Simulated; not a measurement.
# ScNaCl3, PBE: a self-consistent calculation at fixed positions

Program: an electronic-structure code (development build), plane waves with its own PAW datasets. The cell is a known structure type with other elements put in, then strained and with its atoms displaced. It was generated, and needn't be a real material.

## Input

Lengths are in Å, energies in eV and positions fractional. Keys for the starting density, mixing and convergence are left out.

```yaml
crystal:
  lattice:
    - [4.867121, 0.006616, 0.045338]
    - [0.006616, 4.81129, 0.03411]
    - [0.045338, 0.03411, 4.71847]
  atoms:
    - { symbol: Sc, position: [0.522664, 0.506073, 0.426695] }
    - { symbol: Na, position: [0.983496, 0.982424, 0.966392] }
    - { symbol: Cl, position: [0.478893, 0.480541, 0.966511] }
    - { symbol: Cl, position: [0.997327, 0.526404, 0.492413] }
    - { symbol: Cl, position: [0.496941, 0.992824, 0.445456] }
kpoints:
  mp_grid: { grid: [4, 4, 4], shift: [0.5, 0.0, 0.5] }
magnetization:
  spin_polarized: false
scf:
  occupations: { method: cold, width: 0.0823 }
  lower_state_search: "off"
hamiltonian:
  pseudopotentials: { kind: paw }
  xc: pbe
basis:
  ecutwfc: 420
```

## Result

- Free energy: -6868.3473 eV per cell, -1373.6695 eV per atom (its zero depends on the PAW datasets)
- Energy extrapolated to zero smearing: -6868.3475 eV per cell
- Valence electrons: 41
- k-points at the start of the run: 32
- Spin: not polarised

Electrons near each atom are the smooth valence density's integral over a sphere (radii in Å: Sc 1.40, Na 1.40, Cl 1.28). The spheres may overlap, only waves up to 11 Å⁻¹ are summed, and the values aren't ionic charges.

| Atom | Electrons |
|---|---|
| Sc 1 | 10.12 |
| Na 2 | 8.09 |
| Cl 3 | 6.39 |
| Cl 4 | 6.33 |
| Cl 5 | 6.34 |

Long-wave Fourier components of the smooth valence density, as its integral over the cell times exp(-iG·r), in electrons:

| h k l | d, Å | Re | Im |
|---|---|---|---|
| 1 0 0 | 4.866 | -6.27 | 1.30 |
| 0 1 0 | 4.811 | -6.26 | 1.66 |
| 0 0 1 | 4.718 | -5.30 | -3.13 |
| 1 1 0 | 3.426 | 9.45 | 1.58 |
| 1 0 1 | 3.420 | 9.08 | 4.16 |
| 1 -1 0 | 3.417 | 9.82 | -1.40 |
| 0 1 1 | 3.393 | 9.30 | 1.69 |
| 1 0 -1 | 3.356 | 8.25 | -5.58 |
| 0 1 -1 | 3.345 | 8.93 | -3.35 |
| 1 1 1 | 2.803 | 9.03 | 3.37 |
| 1 -1 1 | 2.771 | 9.76 | 1.57 |
| 1 -1 -1 | 2.763 | 10.3 | 0.51 |
| 1 1 -1 | 2.741 | 10.7 | 2.30 |
| 2 0 0 | 2.433 | 18.2 | 0.58 |

This state isn't known to be the ground state.
